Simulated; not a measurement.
# AuDy2Si4Al6, r2SCAN: a self-consistent calculation at fixed positions

Program: an electronic-structure code (development build), plane waves with its own PAW datasets. The cell is a slab in vacuum. It was generated, and needn't be a real material.

## Input

Lengths are in Å, energies in eV and positions fractional. Keys for the starting density, mixing and convergence are left out.

```yaml
crystal:
  lattice:
    - [4.245167, 0.0, 0.0]
    - [0.833094, 17.050191, 0.0]
    - [0.0, 0.0, 20.34531741]
  atoms:
    - { symbol: Au, position: [0.834319, 0.012843, 0.46804547] }
    - { symbol: Dy, position: [0.341866, 0.702718, 0.44140387] }
    - { symbol: Dy, position: [0.339295, 0.320025, 0.48889279] }
    - { symbol: Si, position: [0.827399, 0.614873, 0.51592477] }
    - { symbol: Si, position: [0.842638, 0.411561, 0.41778655] }
    - { symbol: Si, position: [0.329021, 0.823687, 0.55261987] }
    - { symbol: Si, position: [0.83215, 0.23692, 0.56284601] }
    - { symbol: Al, position: [0.326642, 0.973256, 0.53366925] }
    - { symbol: Al, position: [0.834168, 0.081242, 0.58221345] }
    - { symbol: Al, position: [0.829862, 0.859672, 0.48698909] }
    - { symbol: Al, position: [0.841591, 0.160741, 0.44630463] }
    - { symbol: Al, position: [0.333879, 0.589654, 0.5821489] }
    - { symbol: Al, position: [0.835464, 0.46661, 0.53231536] }
kpoints:
  mp_grid: { grid: [4, 1, 1], shift: [0.0, 0.0, 0.0] }
magnetization:
  spin_polarized: false
scf:
  occupations: { method: fermi_dirac }
hamiltonian:
  pseudopotentials: { kind: paw }
  xc: r2scan
efield:
  axis: 3
  dipole_correction: true
  amplitude: -0.008
basis:
  ecutwfc: 500
```

## Result

- Free energy: -40179.6252 eV per cell, -3090.7404 eV per atom (its zero depends on the PAW datasets)
- Energy extrapolated to zero smearing: -40179.1717 eV per cell
- Valence electrons: 93
- k-points at the start of the run: 3
- Spin: not polarised

Electrons near each atom are the smooth valence density's integral over a sphere (radii in Å: Au 1.40, Dy 1.40, Si 1.40, Al 1.40). The spheres may overlap, only waves up to 11 Å⁻¹ are summed, and the values aren't ionic charges.

| Atom | Electrons |
|---|---|
| Au 1 | 17.98 |
| Dy 2 | 17.76 |
| Dy 3 | 17.76 |
| Si 4 | 3.24 |
| Si 5 | 2.92 |
| Si 6 | 3.08 |
| Si 7 | 3.00 |
| Al 8 | 1.97 |
| Al 9 | 1.77 |
| Al 10 | 1.93 |
| Al 11 | 1.76 |
| Al 12 | 1.79 |
| Al 13 | 1.84 |

Long-wave Fourier components of the smooth valence density, as its integral over the cell times exp(-iG·r), in electrons:

| h k l | d, Å | Re | Im |
|---|---|---|---|
| 0 0 1 | 20.345 | -87.3 | -8.06 |
| 0 1 0 | 17.050 | 3.86 | -0.73 |
| 0 1 1 | 13.068 | -0.56 | 1.63 |
| 0 1 -1 | 13.068 | -7.54 | 1.00 |
| 0 0 2 | 10.173 | 72.3 | 15.5 |
| 0 1 2 | 8.736 | -1.95 | -3.08 |
| 0 1 -2 | 8.736 | 10.8 | -3.11 |
| 0 2 0 | 8.525 | -7.63 | 0.82 |
| 0 2 1 | 7.863 | 6.24 | 0.73 |
| 0 2 -1 | 7.863 | 8.00 | -3.91 |
| 0 0 3 | 6.782 | -52.6 | -21.5 |
| 0 2 2 | 6.534 | -3.45 | -0.37 |
| 0 2 -2 | 6.534 | -7.82 | 7.64 |
| 0 1 3 | 6.302 | 3.50 | 4.80 |

This state isn't known to be the ground state.
